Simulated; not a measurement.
# N4S4Sr2C4, r2SCAN: a self-consistent calculation at fixed positions

Program: an electronic-structure code (development build), plane waves with its own PAW datasets. The cell is disordered. It was generated, and needn't be a real material.

## Input

Lengths are in Å, energies in eV and positions fractional. Keys for the starting density, mixing and convergence are left out.

```yaml
crystal:
  lattice:
    - [7.847894, -0.326324, -1.439859]
    - [0.704221, 5.592376, 1.666886]
    - [-0.212234, 0.437085, 6.633052]
  atoms:
    - { symbol: "N", position: [0.666177, 0.776899, 0.675691] }
    - { symbol: "N", position: [0.147882, 0.936157, 0.684199] }
    - { symbol: "N", position: [0.318248, 0.456645, 0.413935] }
    - { symbol: "N", position: [0.40133, 0.800214, 0.479834] }
    - { symbol: S, position: [0.254222, 0.839775, 0.10058] }
    - { symbol: S, position: [0.434636, 0.065795, 0.706194] }
    - { symbol: S, position: [0.481677, 0.228199, 0.258321] }
    - { symbol: S, position: [0.734596, 0.196597, 0.609673] }
    - { symbol: Sr, position: [0.818491, 0.968998, 0.161845] }
    - { symbol: Sr, position: [0.103161, 0.408852, 0.76473] }
    - { symbol: C, position: [0.184285, 0.13609, 0.276932] }
    - { symbol: C, position: [0.486003, 0.650484, 0.991591] }
    - { symbol: C, position: [0.569926, 0.593152, 0.356661] }
    - { symbol: C, position: [0.053461, 0.516075, 0.193313] }
kpoints:
  mp_grid: { grid: [3, 4, 3], shift: [0.5, 0.5, 0.5] }
magnetization:
  spin_polarized: false
scf:
  occupations: { method: fermi_dirac }
  lower_state_search: "off"
hamiltonian:
  pseudopotentials: { kind: paw }
  xc: r2scan
basis:
  ecutwfc: 500
```

## Result

- Free energy: -13243.3914 eV per cell, -945.9565 eV per atom (its zero depends on the PAW datasets)
- Energy extrapolated to zero smearing: -13243.2371 eV per cell
- Valence electrons: 80
- k-points at the start of the run: 18
- Spin: not polarised

Electrons near each atom are the smooth valence density's integral over a sphere (radii in Å: N 1.02, S 1.32, Sr 1.40, C 1.06). The spheres may overlap, only waves up to 11 Å⁻¹ are summed, and the values aren't ionic charges.

| Atom | Electrons |
|---|---|
| N 1 | 4.18 |
| N 2 | 4.26 |
| N 3 | 4.25 |
| N 4 | 4.18 |
| S 5 | 4.91 |
| S 6 | 4.88 |
| S 7 | 4.94 |
| S 8 | 5.02 |
| Sr 9 | 7.86 |
| Sr 10 | 7.88 |
| C 11 | 3.02 |
| C 12 | 2.99 |
| C 13 | 3.00 |
| C 14 | 3.05 |

Long-wave Fourier components of the smooth valence density, as the integral over the cell of the density times exp(-iG·r), in electrons:

| h k l | d, Å | Re | Im |
|---|---|---|---|
| 1 0 0 | 7.754 | -7.77 | -10.2 |
| 0 0 1 | 6.072 | -6.98 | -2.41 |
| 0 1 0 | 5.491 | 5.96 | 1.99 |
| 1 0 -1 | 5.451 | 8.01 | -2.32 |
| 0 1 1 | 5.067 | 2.10 | 4.08 |
| 1 1 0 | 4.733 | -1.92 | 0.55 |
| 1 -1 -1 | 4.444 | 1.60 | 7.65 |
| 1 0 1 | 4.309 | 7.33 | 4.04 |
| 1 -1 0 | 4.266 | -0.51 | 10.0 |
| 1 1 1 | 4.065 | 7.11 | -5.08 |
| 2 0 0 | 3.877 | -2.96 | -4.60 |
| 2 0 -1 | 3.689 | -8.75 | -0.19 |
| 0 1 -1 | 3.500 | 0.82 | 1.49 |
| 1 1 -1 | 3.471 | -6.93 | 8.35 |

This state isn't known to be the ground state.
